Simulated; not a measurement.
# CoBr2, PBE: a self-consistent calculation at fixed positions

Program: an electronic-structure code (development build), plane waves with its own PAW datasets. The cell matches entry 9016149 of the Crystallography Open Database, at 0.974 times its volume per atom.

## Input

Lengths are in Å, energies in eV and positions fractional. Keys for the starting density, mixing and convergence are left out.

```yaml
crystal:
  lattice:
    - [1.847486, 3.199938, 0.0]
    - [-1.847486, 3.199938, 0.0]
    - [0.0, 0.0, 6.114347]
  atoms:
    - { symbol: Co, position: [0.0, 0.0, 0.0] }
    - { symbol: Br, position: [0.33333, 0.33334, 0.25] }
    - { symbol: Br, position: [0.66667, 0.66666, 0.75] }
kpoints:
  mp_grid: { grid: [6, 6, 3], shift: [0.0, 0.0, 0.5] }
magnetization:
  spin_polarized: false
scf:
  occupations: { method: fermi_dirac }
  lower_state_search: "off"
hamiltonian:
  pseudopotentials: { kind: paw }
  xc: pbe
basis:
  ecutwfc: 420
```

## Result

- Free energy: -10692.6902 eV per cell, -3564.2301 eV per atom (its zero depends on the PAW datasets)
- Energy extrapolated to zero smearing: -10692.6020 eV per cell
- Valence electrons: 31
- k-points at the start of the run: 17
- Spin: not polarised

Electrons near each atom are the smooth valence density's integral over a sphere (radii in Å: Co 1.39, Br 1.40). The spheres may overlap, only waves up to 11 Å⁻¹ are summed, and the values aren't ionic charges.

| Atom | Electrons |
|---|---|
| Co 1 | 16.21 |
| Br 2 | 6.01 |
| Br 3 | 6.01 |

Long-wave Fourier components of the smooth valence density, as its integral over the cell times exp(-iG·r), in electrons:

| h k l | d, Å | Re | Im |
|---|---|---|---|
| 0 0 1 | 6.114 | 15.6 | 0.00 |
| 1 1 0 | 3.200 | 9.78 | 0.00 |
| 0 1 0 | 3.200 | 9.78 | 0.00 |
| 1 0 0 | 3.200 | 9.78 | 0.00 |
| 0 0 2 | 3.057 | 6.83 | 0.00 |
| 0 1 1 | 2.835 | 7.79 | 0.00 |
| 0 1 -1 | 2.835 | 16.5 | 0.00 |
| 1 0 1 | 2.835 | 7.79 | 0.00 |
| 1 0 -1 | 2.835 | 16.5 | 0.00 |
| 1 1 1 | 2.835 | 16.5 | 0.00 |
| 1 1 -1 | 2.835 | 7.79 | 0.00 |
| 1 1 2 | 2.211 | 11.6 | 0.00 |
| 1 1 -2 | 2.211 | 11.6 | 0.00 |
| 0 1 2 | 2.211 | 11.6 | 0.00 |

This state isn't known to be the ground state.
